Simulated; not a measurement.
# Tl3Pd3Y3, HSE06: a self-consistent calculation at fixed positions

Program: an electronic-structure code (development build), plane waves with its own PAW datasets. The cell is a known structure type with other elements put in, at an estimated volume. It was generated, and needn't be a real material.

## Input

Lengths are in Å, energies in eV and positions fractional. Keys for the starting density, mixing and convergence are left out.

```yaml
crystal:
  lattice:
    - [3.856135, 6.679018, 0.0]
    - [-3.856135, 6.679018, 0.0]
    - [0.0, 0.0, 3.780661]
  atoms:
    - { symbol: Tl, position: [0.245, 0.755, 0.0] }
    - { symbol: Tl, position: [0.755, 0.0, 0.0] }
    - { symbol: Tl, position: [0.0, 0.245, 0.0] }
    - { symbol: Pd, position: [0.0, 0.0, 0.5] }
    - { symbol: Pd, position: [0.3333, 0.3334, 0.0] }
    - { symbol: Pd, position: [0.6667, 0.6666, 0.0] }
    - { symbol: "Y", position: [0.585, 0.415, 0.5] }
    - { symbol: "Y", position: [0.415, 0.0, 0.5] }
    - { symbol: "Y", position: [0.0, 0.585, 0.5] }
kpoints:
  mp_grid: { grid: [2, 2, 3], shift: [0, 0, 0] }
magnetization:
  spin_polarized: false
scf:
  occupations: { method: fermi_dirac }
hamiltonian:
  pseudopotentials: { kind: paw }
  xc: hse06
basis:
  ecutwfc: 420
```

## Result

The hybrid ran on the mesh above. Its free energy and density were then corrected to a 3×3×5 mesh, by adding the change that a PBE run showed between the two meshes.

- Free energy: -66829.0406 eV per cell, -7425.4490 eV per atom (its zero depends on the PAW datasets)
- Valence electrons: 126
- k-points at the start of the run: 6
- Spin: not polarised

Electrons near each atom are the smooth valence density's integral over a sphere (radii in Å: Tl 1.40, Pd 1.40, Y 1.40). The spheres may overlap, only waves up to 11 Å⁻¹ are summed, and the values aren't ionic charges.

| Atom | Electrons |
|---|---|
| Tl 1 | 11.49 |
| Tl 2 | 11.49 |
| Tl 3 | 11.49 |
| Pd 4 | 17.61 |
| Pd 5 | 17.40 |
| Pd 6 | 17.40 |
| Y 7 | 8.79 |
| Y 8 | 8.79 |
| Y 9 | 8.79 |

Long-wave Fourier components of the smooth valence density, as its integral over the cell times exp(-iG·r), in electrons:

| h k l | d, Å | Re | Im |
|---|---|---|---|
| 0 1 0 | 6.679 | 5.36 | 0.00 |
| 1 1 0 | 6.679 | 5.39 | 0.00 |
| 1 0 0 | 6.679 | 5.39 | 0.00 |
| 1 2 0 | 3.856 | 24.9 | 4.28 |
| 1 -1 0 | 3.856 | 24.9 | 4.28 |
| 2 1 0 | 3.856 | 24.9 | -4.28 |
| 0 0 1 | 3.781 | 19.7 | 0.00 |
| 0 2 0 | 3.340 | 3.72 | 0.00 |
| 2 2 0 | 3.340 | 3.70 | 0.00 |
| 2 0 0 | 3.340 | 3.70 | 0.00 |
| 0 1 1 | 3.290 | -12.9 | 0.00 |
| 0 1 -1 | 3.290 | -12.9 | 0.00 |
| 1 0 1 | 3.290 | -12.9 | 0.00 |
| 1 0 -1 | 3.290 | -12.9 | 0.00 |

This state isn't known to be the ground state.
